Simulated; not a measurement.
# LaS, PBEsol: a self-consistent calculation at fixed positions

Program: an electronic-structure code (development build), plane waves with its own PAW datasets. The cell is a known structure type with other elements put in, then strained and with its atoms displaced. It was generated, and needn't be a real material.

## Input

Lengths are in Å, energies in eV and positions fractional. Keys for the starting density, mixing and convergence are left out.

```yaml
crystal:
  lattice:
    - [-0.021509, 3.009781, 3.016392]
    - [2.916396, -0.014902, 3.009785]
    - [2.891379, 2.978157, 0.010115]
  atoms:
    - { symbol: La, position: [0.952967, 0.956308, 0.07606] }
    - { symbol: S, position: [0.55737, 0.537458, 0.39603] }
kpoints:
  mp_grid: { grid: [5, 5, 5], shift: [0.5, 0.5, 0.0] }
magnetization:
  spin_polarized: false
scf:
  occupations: { method: fermi_dirac, width: 0.016 }
  lower_state_search: "off"
hamiltonian:
  pseudopotentials: { kind: paw }
  xc: pbesol
basis:
  ecutwfc: 420
```

## Result

- Free energy: -7049.4614 eV per cell, -3524.7307 eV per atom (its zero depends on the PAW datasets)
- Energy extrapolated to zero smearing: -7049.4604 eV per cell
- Valence electrons: 17
- k-points at the start of the run: 63
- Spin: not polarised

Electrons near each atom are the smooth valence density's integral over a sphere (radii in Å: La 1.40, S 1.32). The spheres may overlap, only waves up to 11 Å⁻¹ are summed, and the values aren't ionic charges.

| Atom | Electrons |
|---|---|
| La 1 | 8.37 |
| S 2 | 5.51 |

Long-wave Fourier components of the smooth valence density, as its integral over the cell times exp(-iG·r), in electrons:

| h k l | d, Å | Re | Im |
|---|---|---|---|
| 1 0 0 | 3.457 | 1.70 | 2.67 |
| 0 1 0 | 3.447 | 1.59 | 2.15 |
| 1 1 1 | 3.423 | 1.64 | 0.27 |
| 0 0 1 | 3.408 | 1.81 | -4.27 |
| 1 1 0 | 3.008 | 5.59 | 0.65 |
| 1 0 1 | 3.001 | 6.52 | 0.04 |
| 0 1 1 | 2.914 | 6.03 | 0.26 |
| 2 1 1 | 2.131 | 2.61 | 0.33 |
| 0 1 -1 | 2.119 | 1.92 | 0.37 |
| 1 -1 0 | 2.107 | 2.75 | -0.10 |
| 1 2 1 | 2.094 | 2.46 | 0.41 |
| 1 0 -1 | 2.092 | 1.69 | 0.31 |
| 1 1 2 | 2.075 | 2.26 | 0.03 |
| 2 0 1 | 1.816 | 0.50 | 0.19 |

This state isn't known to be the ground state.
